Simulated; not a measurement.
# Mn2Pd2, r2SCAN: a self-consistent calculation at fixed positions

Program: an electronic-structure code (development build), plane waves with its own PAW datasets. The cell is a known structure type with other elements put in, at an estimated volume. It was generated, and needn't be a real material.

## Input

Lengths are in Å, energies in eV and positions fractional. Keys for the starting density, mixing and convergence are left out.

```yaml
crystal:
  lattice:
    - [3.841707, 0.0, 0.0]
    - [0.0, 3.841707, 0.0]
    - [0.0, 0.0, 3.630438]
  atoms:
    - { symbol: Mn, position: [0.0, 0.5, 0.5], spin: 4.5 }
    - { symbol: Mn, position: [0.5, 0.0, 0.5], spin: -4.5 }
    - { symbol: Pd, position: [0.0, 0.0, 0.0], spin: -1.0 }
    - { symbol: Pd, position: [0.5, 0.5, 0.0], spin: -1.0 }
kpoints:
  mp_grid: { grid: [5, 5, 5], shift: [0.5, 0.5, 0.5] }
magnetization:
  spin_polarized: true
  magnetic_field: 3.0
scf:
  occupations: { method: fermi_dirac }
hamiltonian:
  pseudopotentials: { kind: paw }
  xc: r2scan
basis:
  ecutwfc: 500
```

## Result

- Free energy: -21781.4542 eV per cell, -5445.3636 eV per atom (its zero depends on the PAW datasets)
- Energy extrapolated to zero smearing: -21781.4437 eV per cell
- Valence electrons: 66
- k-points at the start of the run: 18
- Spin: collinear
- Total spin moment of the cell: about 0.0 μB

Electrons near each atom are the smooth valence density's integral over a sphere (radii in Å: Mn 1.40, Pd 1.40). The spheres may overlap, only waves up to 11 Å⁻¹ are summed, and the values aren't ionic charges. The spin moments are the program's own, from other spheres that don't overlap.

| Atom | Electrons | Spin moment, μB |
|---|---|---|
| Mn 1 | 14.49 | 3.94 |
| Mn 2 | 14.49 | -3.94 |
| Pd 3 | 17.67 | 0.00 |
| Pd 4 | 17.67 | 0.00 |

Long-wave Fourier components of the smooth valence density, as its integral over the cell times exp(-iG·r), in electrons:

| h k l | d, Å | Re | Im |
|---|---|---|---|
| 0 0 1 | 3.630 | 3.66 | 0.00 |
| 1 1 0 | 2.716 | 2.02 | 0.00 |
| 1 -1 0 | 2.716 | 2.02 | 0.00 |
| 1 1 1 | 2.175 | 32.8 | 0.00 |
| 1 1 -1 | 2.175 | 32.8 | 0.00 |
| 1 -1 1 | 2.175 | 32.8 | 0.00 |
| 1 -1 -1 | 2.175 | 32.8 | 0.00 |
| 0 2 0 | 1.921 | 28.2 | 0.00 |
| 2 0 0 | 1.921 | 28.2 | 0.00 |
| 0 0 2 | 1.815 | 26.1 | 0.00 |
| 0 2 1 | 1.698 | -1.40 | 0.00 |
| 0 2 -1 | 1.698 | -1.40 | 0.00 |
| 2 0 1 | 1.698 | -1.40 | 0.00 |
| 2 0 -1 | 1.698 | -1.40 | 0.00 |

This state isn't known to be the ground state.
